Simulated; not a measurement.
# Bi6Br2O8, r2SCAN: a self-consistent calculation at fixed positions

Program: an electronic-structure code (development build), plane waves with its own PAW datasets. The cell is a known structure type with other elements put in, at an estimated volume. It was generated, and needn't be a real material.

## Input

Lengths are in Å, energies in eV and positions fractional. Keys for the starting density, mixing and convergence are left out.

```yaml
crystal:
  lattice:
    - [0.0, 5.67469, 0.0]
    - [5.72272, 0.0, 0.0]
    - [-2.613356, 2.837345, -9.32775]
  atoms:
    - { symbol: Bi, position: [0.7075, 0.25, 0.0] }
    - { symbol: Bi, position: [0.2925, 0.75, 0.0] }
    - { symbol: Bi, position: [0.35443, 0.0668, 0.70678] }
    - { symbol: Bi, position: [0.06121, 0.4332, 0.29322] }
    - { symbol: Bi, position: [0.64557, 0.9332, 0.29322] }
    - { symbol: Bi, position: [0.93879, 0.5668, 0.70678] }
    - { symbol: Br, position: [0.5, 0.5, 0.5] }
    - { symbol: Br, position: [0.0, 0.0, 0.5] }
    - { symbol: O, position: [0.1312, 0.3926, 0.8138] }
    - { symbol: O, position: [0.945, 0.1074, 0.1862] }
    - { symbol: O, position: [0.8688, 0.6074, 0.1862] }
    - { symbol: O, position: [0.055, 0.8926, 0.8138] }
    - { symbol: O, position: [0.6314, 0.5206, 0.8698] }
    - { symbol: O, position: [0.5012, 0.9794, 0.1302] }
    - { symbol: O, position: [0.3686, 0.4794, 0.1302] }
    - { symbol: O, position: [0.4988, 0.0206, 0.8698] }
kpoints:
  mp_grid: { grid: [4, 3, 2], shift: [0.5, 0.0, 0.0] }
magnetization:
  spin_polarized: false
scf:
  occupations: { method: fermi_dirac }
  lower_state_search: "off"
hamiltonian:
  pseudopotentials: { kind: paw }
  xc: r2scan
basis:
  ecutwfc: 500
```

## Result

- Free energy: -84600.4854 eV per cell, -5287.5303 eV per atom (its zero depends on the PAW datasets)
- Energy extrapolated to zero smearing: -84600.4854 eV per cell
- Valence electrons: 152
- k-points at the start of the run: 12
- Spin: not polarised

Electrons near each atom are the smooth valence density's integral over a sphere (radii in Å: Bi 1.40, Br 1.40, O 0.95). The spheres may overlap, only waves up to 11 Å⁻¹ are summed, and the values aren't ionic charges.

| Atom | Electrons |
|---|---|
| Bi 1 | 12.60 |
| Bi 2 | 12.60 |
| Bi 3 | 12.84 |
| Bi 4 | 12.84 |
| Bi 5 | 12.84 |
| Bi 6 | 12.84 |
| Br 7 | 6.12 |
| Br 8 | 6.12 |
| O 9 | 5.70 |
| O 10 | 5.70 |
| O 11 | 5.70 |
| O 12 | 5.70 |
| O 13 | 5.71 |
| O 14 | 5.71 |
| O 15 | 5.71 |
| O 16 | 5.71 |

Long-wave Fourier components of the smooth valence density, as the integral over the cell of the density times exp(-iG·r), in electrons:

| h k l | d, Å | Re | Im |
|---|---|---|---|
| 0 0 1 | 9.328 | 25.2 | 0.00 |
| 1 0 0 | 5.429 | 0.64 | 0.00 |
| 1 0 1 | 5.429 | 0.64 | 0.00 |
| 0 0 2 | 4.664 | -22.1 | 0.00 |
| 1 0 2 | 4.192 | -25.5 | 0.00 |
| 1 0 -1 | 4.192 | -25.5 | 0.00 |
| 1 1 0 | 4.029 | -14.4 | 0.00 |
| 1 -1 1 | 4.029 | 14.4 | 0.00 |
| 1 1 1 | 3.724 | 25.7 | 0.00 |
| 1 -1 0 | 3.724 | -25.7 | 0.00 |
| 1 1 -1 | 3.674 | 8.25 | 0.00 |
| 1 -1 2 | 3.674 | -8.25 | 0.00 |
| 1 0 3 | 3.118 | -14.8 | 0.00 |
| 1 0 -2 | 3.118 | -14.8 | 0.00 |

This state isn't known to be the ground state.
